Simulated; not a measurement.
# Cr2S8As2, RPBE: a self-consistent calculation at fixed positions

Program: an electronic-structure code (development build), plane waves with its own PAW datasets. The cell is a known structure type with other elements put in, then strained and with its atoms displaced. It was generated, and needn't be a real material.

## Input

Lengths are in Å, energies in eV and positions fractional. Keys for the starting density, mixing and convergence are left out.

```yaml
crystal:
  lattice:
    - [5.337197, 3.765399, 0.000332]
    - [5.347188, -3.780371, 0.004052]
    - [0.195497, 0.00287, -6.103037]
  atoms:
    - { symbol: Cr, position: [0.505483, 0.493974, 0.005183] }
    - { symbol: S, position: [0.880125, 0.369715, 0.848977] }
    - { symbol: S, position: [0.612899, 0.123261, 0.129264] }
    - { symbol: S, position: [0.362904, 0.843309, 0.794507] }
    - { symbol: S, position: [0.182976, 0.623398, 0.1984] }
    - { symbol: S, position: [0.655722, 0.622898, 0.299131] }
    - { symbol: S, position: [0.388153, 0.34396, 0.715012] }
    - { symbol: Cr, position: [0.005988, 0.003096, 0.998518] }
    - { symbol: As, position: [0.539129, 0.045497, 0.833524] }
    - { symbol: As, position: [0.976242, 0.434068, 0.177944] }
    - { symbol: S, position: [0.121323, 0.129797, 0.278553] }
    - { symbol: S, position: [0.853659, 0.878433, 0.696332] }
kpoints:
  mp_grid: { grid: [3, 3, 3], shift: [0.0, 0.5, 0.5] }
magnetization:
  spin_polarized: false
scf:
  occupations: { method: fermi_dirac }
  lower_state_search: "off"
hamiltonian:
  pseudopotentials: { kind: paw }
  xc: rpbe
basis:
  ecutwfc: 420
```

## Result

- Free energy: -23731.4387 eV per cell, -1977.6199 eV per atom (its zero depends on the PAW datasets)
- Energy extrapolated to zero smearing: -23731.1980 eV per cell
- Valence electrons: 106
- k-points at the start of the run: 14
- Spin: not polarised

Electrons near each atom are the smooth valence density's integral over a sphere (radii in Å: Cr 1.40, S 1.32, As 1.40). The spheres may overlap, only waves up to 11 Å⁻¹ are summed, and the values aren't ionic charges.

| Atom | Electrons |
|---|---|
| Cr 1 | 13.57 |
| S 2 | 5.39 |
| S 3 | 5.63 |
| S 4 | 5.55 |
| S 5 | 5.50 |
| S 6 | 5.37 |
| S 7 | 5.61 |
| Cr 8 | 13.46 |
| As 9 | 15.36 |
| As 10 | 14.96 |
| S 11 | 5.69 |
| S 12 | 5.40 |

Long-wave Fourier components of the smooth valence density, as its integral over the cell times exp(-iG·r), in electrons:

| h k l | d, Å | Re | Im |
|---|---|---|---|
| 0 1 0 | 6.171 | 0.60 | -10.1 |
| 1 0 0 | 6.155 | -1.05 | 5.02 |
| 0 0 1 | 6.103 | 41.4 | -0.29 |
| 1 1 0 | 5.340 | 2.78 | -1.06 |
| 0 1 1 | 4.378 | -0.24 | 14.6 |
| 1 0 1 | 4.375 | -3.02 | -18.6 |
| 0 1 -1 | 4.302 | 2.10 | -28.1 |
| 1 0 -1 | 4.293 | 0.63 | 23.5 |
| 1 1 1 | 4.083 | 0.97 | -0.39 |
| 1 1 -1 | 3.957 | 25.7 | 0.16 |
| 1 -1 0 | 3.773 | -0.61 | 2.31 |
| 1 2 0 | 3.223 | -0.85 | 17.2 |
| 2 1 0 | 3.216 | 0.33 | -19.1 |
| 1 -1 1 | 3.211 | 4.65 | -0.08 |

This state isn't known to be the ground state.
